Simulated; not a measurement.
# MoSr2O6Co, r2SCAN: a self-consistent calculation at fixed positions

Program: an electronic-structure code (development build), plane waves with its own PAW datasets. The cell is a known structure type with other elements put in, then strained and with its atoms displaced. It was generated, and needn't be a real material.

## Input

Lengths are in Å, energies in eV and positions fractional. Keys for the starting density, mixing and convergence are left out.

```yaml
crystal:
  lattice:
    - [-0.012572, 3.860059, 3.751904]
    - [3.900214, -0.13563, 3.874963]
    - [3.770113, 3.853016, -0.005529]
  atoms:
    - { symbol: Mo, position: [0.022797, 0.955451, 0.989137] }
    - { symbol: Sr, position: [0.262762, 0.262306, 0.231929] }
    - { symbol: Sr, position: [0.724551, 0.755842, 0.761737] }
    - { symbol: O, position: [0.760495, 0.261857, 0.234215] }
    - { symbol: O, position: [0.245316, 0.764282, 0.222907] }
    - { symbol: O, position: [0.241102, 0.735569, 0.744703] }
    - { symbol: O, position: [0.795098, 0.247719, 0.728613] }
    - { symbol: O, position: [0.285273, 0.222227, 0.74179] }
    - { symbol: O, position: [0.750118, 0.721966, 0.253977] }
    - { symbol: Co, position: [0.490137, 0.503955, 0.526053] }
kpoints:
  mp_grid: { grid: [4, 4, 4], shift: [0.5, 0.0, 0.0] }
magnetization:
  spin_polarized: false
scf:
  occupations: { method: gaussian, width: 0.104 }
  lower_state_search: "off"
hamiltonian:
  pseudopotentials: { kind: paw }
  xc: r2scan
basis:
  ecutwfc: 500
```

## Result

- Free energy: -20627.9695 eV per cell, -2062.7970 eV per atom (its zero depends on the PAW datasets)
- Energy extrapolated to zero smearing: -20627.9532 eV per cell
- Valence electrons: 87
- k-points at the start of the run: 32
- Spin: not polarised

Electrons near each atom are the smooth valence density's integral over a sphere (radii in Å: Mo 1.40, Sr 1.40, O 0.95, Co 1.39). The spheres may overlap, only waves up to 11 Å⁻¹ are summed, and the values aren't ionic charges.

| Atom | Electrons |
|---|---|
| Mo 1 | 13.97 |
| Sr 2 | 8.08 |
| Sr 3 | 8.10 |
| O 4 | 5.69 |
| O 5 | 5.84 |
| O 6 | 5.95 |
| O 7 | 5.76 |
| O 8 | 5.77 |
| O 9 | 5.80 |
| Co 10 | 17.91 |

Long-wave Fourier components of the smooth valence density, as the integral over the cell of the density times exp(-iG·r), in electrons:

| h k l | d, Å | Re | Im |
|---|---|---|---|
| 0 1 0 | 4.606 | -5.29 | 2.97 |
| 1 0 0 | 4.414 | -4.89 | -2.35 |
| 0 0 1 | 4.404 | -2.80 | 3.07 |
| 1 1 1 | 4.399 | -4.47 | 3.56 |
| 1 0 1 | 3.921 | 21.4 | -3.49 |
| 0 1 1 | 3.838 | 20.4 | 3.36 |
| 1 1 0 | 3.813 | 21.1 | -0.33 |
| 1 -1 0 | 2.793 | 17.9 | -2.56 |
| 0 1 -1 | 2.779 | 18.6 | 2.23 |
| 1 2 1 | 2.746 | 18.0 | -2.25 |
| 1 1 2 | 2.695 | 17.6 | -2.93 |
| 2 1 1 | 2.690 | 18.3 | 1.94 |
| 1 0 -1 | 2.666 | 17.1 | 0.75 |
| 1 -1 1 | 2.406 | -7.22 | -1.55 |

This state isn't known to be the ground state. Spin polarisation was switched off, and a magnetic state may lie much lower.
